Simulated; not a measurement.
# Br8Pa2, a composed functional: a self-consistent calculation at fixed positions

Program: an electronic-structure code (development build), plane waves with its own PAW datasets. The cell matches entry 1527192 of the Crystallography Open Database, at 1.016 times its volume per atom.

## Input

Lengths are in Å, energies in eV and positions fractional. Keys for the starting density, mixing and convergence are left out.

```yaml
crystal:
  lattice:
    - [-4.435995, 4.435995, 4.000137]
    - [4.435995, -4.435995, 4.000137]
    - [4.435995, 4.435995, -4.000137]
  atoms:
    - { symbol: Br, position: [0.361, 0.804, 0.557] }
    - { symbol: Br, position: [0.804, 0.747, 0.443] }
    - { symbol: Br, position: [0.747, 0.804, 0.943] }
    - { symbol: Br, position: [0.804, 0.361, 0.057] }
    - { symbol: Br, position: [0.639, 0.196, 0.443] }
    - { symbol: Br, position: [0.196, 0.639, 0.943] }
    - { symbol: Br, position: [0.253, 0.196, 0.057] }
    - { symbol: Br, position: [0.196, 0.253, 0.557] }
    - { symbol: Pa, position: [0.125, 0.875, 0.25] }
    - { symbol: Pa, position: [0.875, 0.125, 0.75] }
kpoints:
  mp_grid: { grid: [2, 2, 2], shift: [0, 0, 0] }
magnetization:
  spin_polarized: false
scf:
  occupations: { method: fermi_dirac, width: 0.115 }
hamiltonian:
  pseudopotentials: { kind: paw }
  xc:
    exchange: pbe
    correlation: pbe
    exx: { coeff: 0.153, omega: 0.295 }
basis:
  ecutwfc: 420
```

## Result

The hybrid ran on the mesh above. Its free energy and density were then corrected to a 3×3×3 mesh, by adding the change that a PBE run showed between the two meshes.

- Free energy: -49585.2625 eV per cell, -4958.5263 eV per atom (its zero depends on the PAW datasets)
- Valence electrons: 82
- k-points at the start of the run: 4
- Spin: not polarised

Electrons near each atom are the smooth valence density's integral over a sphere (radii in Å: Br 1.40, Pa 1.40). The spheres may overlap, only waves up to 11 Å⁻¹ are summed, and the values aren't ionic charges.

| Atom | Electrons |
|---|---|
| Br 1 | 6.15 |
| Br 2 | 6.15 |
| Br 3 | 6.15 |
| Br 4 | 6.15 |
| Br 5 | 6.15 |
| Br 6 | 6.15 |
| Br 7 | 6.15 |
| Br 8 | 6.15 |
| Pa 9 | 9.59 |
| Pa 10 | 9.59 |

Long-wave Fourier components of the smooth valence density, as its integral over the cell times exp(-iG·r), in electrons:

| h k l | d, Å | Re | Im |
|---|---|---|---|
| 0 1 0 | 5.941 | 13.5 | 0.00 |
| 0 1 -1 | 5.941 | -13.5 | 0.00 |
| 1 0 0 | 5.941 | 13.5 | 0.00 |
| 1 0 -1 | 5.941 | 13.5 | 0.00 |
| 1 -1 1 | 4.436 | -19.6 | 0.00 |
| 1 -1 -1 | 4.436 | 19.6 | 0.00 |
| 0 1 1 | 3.554 | -0.18 | 0.00 |
| 0 1 -2 | 3.554 | 0.18 | 0.00 |
| 1 0 1 | 3.554 | 0.18 | 0.00 |
| 1 0 -2 | 3.554 | 0.18 | 0.00 |
| 1 -2 0 | 3.554 | 0.18 | 0.00 |
| 1 -2 1 | 3.554 | 0.18 | 0.00 |
| 2 -1 0 | 3.554 | 0.18 | 0.00 |
| 2 -1 -1 | 3.554 | -0.18 | 0.00 |

This state isn't known to be the ground state.
